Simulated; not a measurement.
# Pt2Mo, PBE0: a self-consistent calculation at fixed positions

Program: an electronic-structure code (development build), plane waves with its own PAW datasets. The cell is strained, with displaced atoms. It was generated, and needn't be a real material.

## Input

Lengths are in Å, energies in eV and positions fractional. Keys for the starting density, mixing and convergence are left out.

```yaml
crystal:
  lattice:
    - [0.011231, -0.071858, 4.04623]
    - [2.633774, 0.013095, 0.007886]
    - [1.330916, 4.098568, -2.094862]
  atoms:
    - { symbol: Pt, position: [0.379211, 0.57988, 0.701693] }
    - { symbol: Pt, position: [0.595331, 0.453994, 0.253042] }
    - { symbol: Mo, position: [0.054898, 0.960423, 0.045703] }
kpoints:
  mp_grid: { grid: [3, 5, 3], shift: [0, 0, 0] }
magnetization:
  spin_polarized: false
scf:
  occupations: { method: fermi_dirac, width: 0.0155 }
hamiltonian:
  pseudopotentials: { kind: paw }
  xc: pbe0
basis:
  ecutwfc: 420
```

## Result

The hybrid ran on the mesh above. Its free energy and density were then corrected to a 5×7×5 mesh, by adding the change that a PBE run showed between the two meshes.

- Free energy: -30000.0341 eV per cell, -10000.0114 eV per atom (its zero depends on the PAW datasets)
- Valence electrons: 50
- k-points at the start of the run: 23
- Spin: not polarised

Electrons near each atom are the smooth valence density's integral over a sphere (radii in Å: Pt 1.40, Mo 1.40). The spheres may overlap, only waves up to 11 Å⁻¹ are summed, and the values aren't ionic charges.

| Atom | Electrons |
|---|---|
| Pt 1 | 17.53 |
| Pt 2 | 17.87 |
| Mo 3 | 13.32 |

Long-wave Fourier components of the smooth valence density, as its integral over the cell times exp(-iG·r), in electrons:

| h k l | d, Å | Re | Im |
|---|---|---|---|
| 0 0 1 | 4.054 | 5.18 | -3.38 |
| 1 0 -1 | 3.673 | -3.35 | 0.28 |
| 1 0 0 | 3.567 | -10.9 | -4.66 |
| 0 1 1 | 2.512 | 1.98 | -0.41 |
| 0 1 0 | 2.498 | -10.4 | 3.30 |
| 1 0 -2 | 2.286 | 19.8 | -1.75 |
| 1 1 0 | 2.213 | 19.4 | -0.87 |
| 1 0 1 | 2.210 | 14.9 | -0.58 |
| 1 -1 -1 | 2.201 | 16.5 | -1.00 |
| 0 0 2 | 2.027 | -8.13 | -5.98 |
| 2 0 -1 | 2.022 | 16.1 | -1.49 |
| 1 -1 -2 | 1.958 | -4.77 | 0.81 |
| 1 1 -1 | 1.952 | 5.50 | 0.53 |
| 1 1 1 | 1.933 | -1.34 | -2.14 |

This state isn't known to be the ground state.
